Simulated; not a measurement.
# Cu2Si2Sr, PBE: a self-consistent calculation at fixed positions

Program: an electronic-structure code (development build), plane waves with its own PAW datasets. The cell is strained, with displaced atoms. It was generated, and needn't be a real material.

## Input

Lengths are in Å, energies in eV and positions fractional. Keys for the starting density, mixing and convergence are left out.

```yaml
crystal:
  lattice:
    - [0.000929, 4.194739, 0.001185]
    - [4.1964, 0.000929, 0.001849]
    - [2.096464, 2.096423, -4.995911]
  atoms:
    - { symbol: Cu, position: [0.744832, 0.253411, 0.490264] }
    - { symbol: Cu, position: [0.265261, 0.740193, 0.515493] }
    - { symbol: Si, position: [0.37907, 0.37161, 0.226591] }
    - { symbol: Si, position: [0.648524, 0.609789, 0.754159] }
    - { symbol: Sr, position: [0.997712, 0.963043, 0.021331] }
kpoints:
  mp_grid: { grid: [5, 5, 4], shift: [0.0, 0.0, 0.0] }
magnetization:
  spin_polarized: false
scf:
  occupations: { method: methfessel_paxton, width: 0.0959 }
  lower_state_search: "off"
hamiltonian:
  pseudopotentials: { kind: paw }
  xc: pbe
basis:
  ecutwfc: 420
```

## Result

- Free energy: -18067.8223 eV per cell, -3613.5645 eV per atom (its zero depends on the PAW datasets)
- Energy extrapolated to zero smearing: -18067.8225 eV per cell
- Valence electrons: 56
- k-points at the start of the run: 51
- Spin: not polarised

Electrons near each atom are the smooth valence density's integral over a sphere (radii in Å: Cu 1.40, Si 1.40, Sr 1.40). The spheres may overlap, only waves up to 11 Å⁻¹ are summed, and the values aren't ionic charges.

| Atom | Electrons |
|---|---|
| Cu 1 | 18.65 |
| Cu 2 | 18.65 |
| Si 3 | 3.48 |
| Si 4 | 3.53 |
| Sr 5 | 8.15 |

Long-wave Fourier components of the smooth valence density, as its integral over the cell times exp(-iG·r), in electrons:

| h k l | d, Å | Re | Im |
|---|---|---|---|
| 0 0 1 | 4.997 | -26.4 | -0.33 |
| 0 1 0 | 3.870 | 1.74 | 1.21 |
| 1 0 0 | 3.869 | 1.47 | 0.37 |
| 0 1 1 | 3.868 | 1.99 | 0.26 |
| 1 0 1 | 3.867 | 7.53 | -0.87 |
| 1 1 1 | 2.967 | -22.2 | 1.44 |
| 1 -1 0 | 2.966 | -22.3 | 0.20 |
| 0 1 -1 | 2.610 | 7.64 | 1.49 |
| 1 0 -1 | 2.610 | 4.23 | 0.44 |
| 1 0 2 | 2.608 | -1.63 | -0.53 |
| 0 1 2 | 2.608 | 7.75 | -0.04 |
| 1 1 0 | 2.553 | 30.3 | 0.58 |
| 1 -1 1 | 2.551 | 29.9 | -3.11 |
| 1 -1 -1 | 2.550 | 30.4 | -1.20 |

This state isn't known to be the ground state.
